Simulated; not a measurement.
# Ce2B12, LDA: a self-consistent calculation at fixed positions

Program: an electronic-structure code (development build), plane waves with its own PAW datasets. The cell is strained, with displaced atoms. It was generated, and needn't be a real material.

## Input

Lengths are in Å, energies in eV and positions fractional. Keys for the starting density, mixing and convergence are left out.

```yaml
crystal:
  lattice:
    - [8.089786, -0.073142, 0.017392]
    - [-0.036571, 4.342498, -0.141549]
    - [0.008696, -0.141549, 4.117934]
  atoms:
    - { symbol: Ce, position: [0.243434, 0.500679, 0.514402] }
    - { symbol: Ce, position: [0.750122, 0.486179, 0.531172] }
    - { symbol: B, position: [0.992563, 0.990774, 0.266553] }
    - { symbol: B, position: [0.516044, 0.018612, 0.267365] }
    - { symbol: B, position: [0.003268, 0.040884, 0.724943] }
    - { symbol: B, position: [0.497173, 0.01872, 0.652983] }
    - { symbol: B, position: [0.166082, 0.039486, 0.974876] }
    - { symbol: B, position: [0.662631, 0.014141, 0.007148] }
    - { symbol: B, position: [0.359106, 0.008807, 0.982324] }
    - { symbol: B, position: [0.868671, 0.97172, 0.989366] }
    - { symbol: B, position: [0.014237, 0.301749, 0.99603] }
    - { symbol: B, position: [0.487102, 0.345723, 0.959991] }
    - { symbol: B, position: [0.0054, 0.700778, 0.983049] }
    - { symbol: B, position: [0.50362, 0.650403, 0.978291] }
kpoints:
  mp_grid: { grid: [3, 4, 5], shift: [0.5, 0.0, 0.5] }
magnetization:
  spin_polarized: false
scf:
  occupations: { method: fermi_dirac }
  lower_state_search: "off"
hamiltonian:
  pseudopotentials: { kind: paw }
  xc: lda
basis:
  ecutwfc: 420
```

## Result

- Free energy: -14593.4801 eV per cell, -1042.3914 eV per atom (its zero depends on the PAW datasets)
- Energy extrapolated to zero smearing: -14593.3014 eV per cell
- Valence electrons: 60
- k-points at the start of the run: 31
- Spin: not polarised

Electrons near each atom are the smooth valence density's integral over a sphere (radii in Å: Ce 1.40, B 1.15). The spheres may overlap, only waves up to 11 Å⁻¹ are summed, and the values aren't ionic charges.

| Atom | Electrons |
|---|---|
| Ce 1 | 9.30 |
| Ce 2 | 9.30 |
| B 3 | 3.60 |
| B 4 | 3.60 |
| B 5 | 3.79 |
| B 6 | 3.28 |
| B 7 | 3.62 |
| B 8 | 3.29 |
| B 9 | 3.57 |
| B 10 | 4.04 |
| B 11 | 3.67 |
| B 12 | 3.67 |
| B 13 | 3.49 |
| B 14 | 3.47 |

Long-wave Fourier components of the smooth valence density, as the integral over the cell of the density times exp(-iG·r), in electrons:

| h k l | d, Å | Re | Im |
|---|---|---|---|
| 1 0 0 | 8.089 | 0.50 | -0.32 |
| 0 1 0 | 4.335 | -1.63 | -2.02 |
| 0 0 1 | 4.111 | 0.43 | 3.28 |
| 2 0 0 | 4.044 | -0.24 | -0.59 |
| 1 -1 0 | 3.848 | 1.09 | 0.07 |
| 1 1 0 | 3.793 | 0.57 | 0.58 |
| 1 0 1 | 3.670 | 0.78 | -0.30 |
| 1 0 -1 | 3.660 | 0.55 | -0.35 |
| 0 1 -1 | 3.088 | 10.7 | 2.03 |
| 2 -1 0 | 2.983 | 10.8 | 0.67 |
| 2 1 0 | 2.932 | 9.35 | 0.61 |
| 1 -1 1 | 2.899 | 3.39 | 0.58 |
| 2 0 1 | 2.888 | 10.4 | -0.34 |
| 0 1 1 | 2.888 | 10.5 | -1.36 |

This state isn't known to be the ground state. Spin polarisation was switched off, and a magnetic state may lie much lower.
